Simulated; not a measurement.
# N7Nd7, PBE: a self-consistent calculation at fixed positions

Program: an electronic-structure code (development build), plane waves with its own PAW datasets. The cell is a slab in vacuum. It was generated, and needn't be a real material.

## Input

Lengths are in Å, energies in eV and positions fractional. Keys for the starting density, mixing and convergence are left out.

```yaml
crystal:
  lattice:
    - [3.591472, 0.0, 0.0]
    - [1.804073, -3.12225, 0.0]
    - [0.0, 0.0, 32.791177]
  atoms:
    - { symbol: "N", position: [0.062212, 0.084887, 0.021733] }
    - { symbol: "N", position: [0.434184, 0.419832, 0.108137] }
    - { symbol: "N", position: [0.741888, 0.77267, 0.199259] }
    - { symbol: "N", position: [0.110205, 0.061609, 0.284578] }
    - { symbol: "N", position: [0.429868, 0.412628, 0.372661] }
    - { symbol: "N", position: [0.756991, 0.747709, 0.459983] }
    - { symbol: "N", position: [0.093499, 0.110869, 0.54863] }
    - { symbol: Nd, position: [0.748268, 0.747744, 0.069391] }
    - { symbol: Nd, position: [0.100171, 0.087199, 0.154126] }
    - { symbol: Nd, position: [0.419019, 0.429174, 0.241189] }
    - { symbol: Nd, position: [0.739657, 0.788778, 0.324926] }
    - { symbol: Nd, position: [0.088022, 0.094692, 0.416864] }
    - { symbol: Nd, position: [0.415795, 0.423659, 0.506294] }
    - { symbol: Nd, position: [0.77302, 0.777648, 0.591438] }
kpoints:
  mp_grid: { grid: [6, 6, 1], shift: [0.0, 0.0, 0.0] }
magnetization:
  spin_polarized: false
scf:
  occupations: { method: fermi_dirac }
  lower_state_search: "off"
hamiltonian:
  pseudopotentials: { kind: paw }
  xc: pbe
basis:
  ecutwfc: 420
```

## Result

- Free energy: -54009.5706 eV per cell, -3857.8265 eV per atom (its zero depends on the PAW datasets)
- Energy extrapolated to zero smearing: -54007.9462 eV per cell
- Valence electrons: 133
- k-points at the start of the run: 20
- Spin: not polarised

Electrons near each atom are the smooth valence density's integral over a sphere (radii in Å: N 1.02, Nd 1.40). The spheres may overlap, only waves up to 11 Å⁻¹ are summed, and the values aren't ionic charges.

| Atom | Electrons |
|---|---|
| N 1 | 4.36 |
| N 2 | 4.79 |
| N 3 | 4.75 |
| N 4 | 4.80 |
| N 5 | 4.71 |
| N 6 | 4.73 |
| N 7 | 4.77 |
| Nd 8 | 11.59 |
| Nd 9 | 11.61 |
| Nd 10 | 11.66 |
| Nd 11 | 11.64 |
| Nd 12 | 11.59 |
| Nd 13 | 11.63 |
| Nd 14 | 11.63 |

Long-wave Fourier components of the smooth valence density, as its integral over the cell times exp(-iG·r), in electrons:

| h k l | d, Å | Re | Im |
|---|---|---|---|
| 0 0 1 | 32.791 | -26.4 | -59.1 |
| 0 0 2 | 16.396 | 14.0 | -17.7 |
| 0 0 3 | 10.930 | -11.3 | -1.61 |
| 0 0 4 | 8.198 | -1.44 | -17.7 |
| 0 0 5 | 6.558 | 0.71 | -1.33 |
| 0 0 6 | 5.465 | -10.1 | -3.79 |
| 0 0 7 | 4.684 | 2.55 | -5.60 |
| 0 0 8 | 4.099 | -4.18 | 1.10 |
| 0 0 9 | 3.643 | -5.54 | -1.75 |
| 0 0 10 | 3.279 | 3.47 | -4.22 |
| 0 1 0 | 3.122 | 5.30 | 4.80 |
| 1 1 0 | 3.117 | -5.19 | -1.06 |
| 1 0 0 | 3.110 | 2.28 | 4.56 |
| 0 1 1 | 3.108 | 0.29 | -1.52 |

This state isn't known to be the ground state.
